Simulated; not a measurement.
# Rb2Cl6V2, RPBE: a self-consistent calculation at fixed positions

Program: an electronic-structure code (development build), plane waves with its own PAW datasets. The cell is a slab in vacuum. It was generated, and needn't be a real material.

## Input

Lengths are in Å, energies in eV and positions fractional. Keys for the starting density, mixing and convergence are left out.

```yaml
crystal:
  lattice:
    - [6.702893, 0.0, 0.0]
    - [-3.187956, -5.874694, 0.0]
    - [0.0, 0.0, 21.51620136]
  atoms:
    - { symbol: Rb, position: [0.669571, 0.340525, 0.39505115] }
    - { symbol: Rb, position: [0.319361, 0.660423, 0.53462841] }
    - { symbol: Cl, position: [0.326369, 0.167107, 0.53361209] }
    - { symbol: Cl, position: [0.163366, 0.833673, 0.39547357] }
    - { symbol: Cl, position: [0.835376, 0.680828, 0.5355659] }
    - { symbol: Cl, position: [0.666711, 0.836788, 0.39845749] }
    - { symbol: Cl, position: [0.832685, 0.160506, 0.5335372] }
    - { symbol: Cl, position: [0.156847, 0.326825, 0.39662917] }
    - { symbol: V, position: [0.995732, 0.999707, 0.46493734] }
    - { symbol: V, position: [0.986942, 0.997177, 0.60494885] }
kpoints:
  mp_grid: { grid: [3, 3, 1], shift: [0.0, 0.0, 0.0] }
magnetization:
  spin_polarized: false
scf:
  occupations: { method: gaussian, width: 0.0362 }
  lower_state_search: "off"
hamiltonian:
  pseudopotentials: { kind: paw }
  xc: rpbe
efield:
  axis: 3
  dipole_correction: true
basis:
  ecutwfc: 420
```

## Result

- Free energy: -18890.2481 eV per cell, -1889.0248 eV per atom (its zero depends on the PAW datasets)
- Energy extrapolated to zero smearing: -18890.2270 eV per cell
- Valence electrons: 86
- k-points at the start of the run: 5
- Spin: not polarised

Electrons near each atom are the smooth valence density's integral over a sphere (radii in Å: Rb 1.40, Cl 1.28, V 1.40). The spheres may overlap, only waves up to 11 Å⁻¹ are summed, and the values aren't ionic charges.

| Atom | Electrons |
|---|---|
| Rb 1 | 7.45 |
| Rb 2 | 7.46 |
| Cl 3 | 6.26 |
| Cl 4 | 6.21 |
| Cl 5 | 6.30 |
| Cl 6 | 6.22 |
| Cl 7 | 6.30 |
| Cl 8 | 6.22 |
| V 9 | 12.10 |
| V 10 | 11.90 |

Long-wave Fourier components of the smooth valence density, as its integral over the cell times exp(-iG·r), in electrons:

| h k l | d, Å | Re | Im |
|---|---|---|---|
| 0 0 1 | 21.516 | -75.1 | -6.66 |
| 0 0 2 | 10.758 | 47.5 | 8.94 |
| 0 0 3 | 7.172 | -15.8 | -5.09 |
| 1 0 0 | 5.891 | 22.7 | 1.03 |
| 0 1 0 | 5.875 | 21.9 | 0.44 |
| 1 -1 0 | 5.752 | 21.8 | 1.34 |
| 1 0 1 | 5.682 | -19.6 | 3.67 |
| 1 0 -1 | 5.682 | -20.2 | -4.95 |
| 0 1 1 | 5.667 | -20.2 | 3.97 |
| 0 1 -1 | 5.667 | -18.3 | -5.12 |
| 1 -1 1 | 5.557 | -20.4 | 3.20 |
| 1 -1 -1 | 5.557 | -18.0 | -6.01 |
| 0 0 4 | 5.379 | -7.74 | -2.88 |
| 1 0 2 | 5.167 | 12.0 | -6.21 |

This state isn't known to be the ground state.
